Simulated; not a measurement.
# F4Li4O8, a composed functional: a self-consistent calculation at fixed positions

Program: an electronic-structure code (development build), plane waves with its own PAW datasets. The cell is a known structure type with other elements put in, then strained and with its atoms displaced. It was generated, and needn't be a real material.

## Input

Lengths are in Å, energies in eV and positions fractional. Keys for the starting density, mixing and convergence are left out.

```yaml
crystal:
  lattice:
    - [5.10221, -0.033472, 0.035874]
    - [-0.033472, 5.09947, -0.000797]
    - [0.04368, -0.00097, 6.136561]
  atoms:
    - { symbol: F, position: [0.172206, 0.178749, 0.999784] }
    - { symbol: F, position: [0.318883, 0.690626, 0.246934] }
    - { symbol: F, position: [0.808381, 0.838612, 0.496984] }
    - { symbol: F, position: [0.644033, 0.313208, 0.758715] }
    - { symbol: Li, position: [0.818428, 0.811454, 0.998932] }
    - { symbol: Li, position: [0.688745, 0.355281, 0.237724] }
    - { symbol: Li, position: [0.180398, 0.215279, 0.535476] }
    - { symbol: Li, position: [0.274126, 0.690427, 0.730726] }
    - { symbol: O, position: [0.239279, 0.851608, 0.045187] }
    - { symbol: O, position: [0.66732, 0.712606, 0.262894] }
    - { symbol: O, position: [0.823823, 0.159638, 0.513314] }
    - { symbol: O, position: [0.33376, 0.269891, 0.772429] }
    - { symbol: O, position: [0.730193, 0.647049, 0.752884] }
    - { symbol: O, position: [0.164328, 0.813421, 0.475042] }
    - { symbol: O, position: [0.246715, 0.337974, 0.214794] }
    - { symbol: O, position: [0.836322, 0.196719, 0.977339] }
kpoints:
  mp_grid: { grid: [4, 4, 3], shift: [0.0, 0.0, 0.0] }
magnetization:
  spin_polarized: false
scf:
  occupations: { method: tetrahedron }
  lower_state_search: "off"
hamiltonian:
  pseudopotentials: { kind: paw }
  xc: { exchange: r2scan, correlation: pbesol }
basis:
  ecutwfc: 500
```

## Result

- Free energy: -8583.1283 eV per cell, -536.4455 eV per atom (its zero depends on the PAW datasets)
- Valence electrons: 88
- k-points at the start of the run: 26
- Spin: not polarised

Electrons near each atom are the smooth valence density's integral over a sphere (radii in Å: F 0.96, Li 1.40, O 0.95). The spheres may overlap, only waves up to 11 Å⁻¹ are summed, and the values aren't ionic charges.

| Atom | Electrons |
|---|---|
| F 1 | 6.65 |
| F 2 | 6.62 |
| F 3 | 6.55 |
| F 4 | 6.58 |
| Li 5 | 3.99 |
| Li 6 | 3.49 |
| Li 7 | 4.27 |
| Li 8 | 3.33 |
| O 9 | 5.49 |
| O 10 | 5.43 |
| O 11 | 5.42 |
| O 12 | 5.53 |
| O 13 | 5.38 |
| O 14 | 5.42 |
| O 15 | 5.42 |
| O 16 | 5.42 |

Long-wave Fourier components of the smooth valence density, as its integral over the cell times exp(-iG·r), in electrons:

| h k l | d, Å | Re | Im |
|---|---|---|---|
| 0 0 1 | 6.136 | 1.91 | -0.70 |
| 1 0 0 | 5.101 | 1.83 | -1.05 |
| 0 1 0 | 5.099 | 2.42 | -0.78 |
| 1 0 1 | 3.950 | -11.2 | -10.1 |
| 0 1 -1 | 3.922 | -13.3 | -9.60 |
| 0 1 1 | 3.921 | 10.9 | -10.0 |
| 1 0 -1 | 3.896 | 7.89 | -7.59 |
| 1 -1 0 | 3.630 | 10.9 | 0.60 |
| 1 1 0 | 3.583 | 8.46 | -2.53 |
| 1 -1 1 | 3.139 | 11.1 | 0.39 |
| 1 -1 -1 | 3.111 | -11.0 | -2.61 |
| 1 1 1 | 3.107 | -4.70 | -9.91 |
| 1 1 -1 | 3.081 | 1.69 | -8.03 |
| 0 0 2 | 3.068 | -0.55 | -1.27 |

This state isn't known to be the ground state.
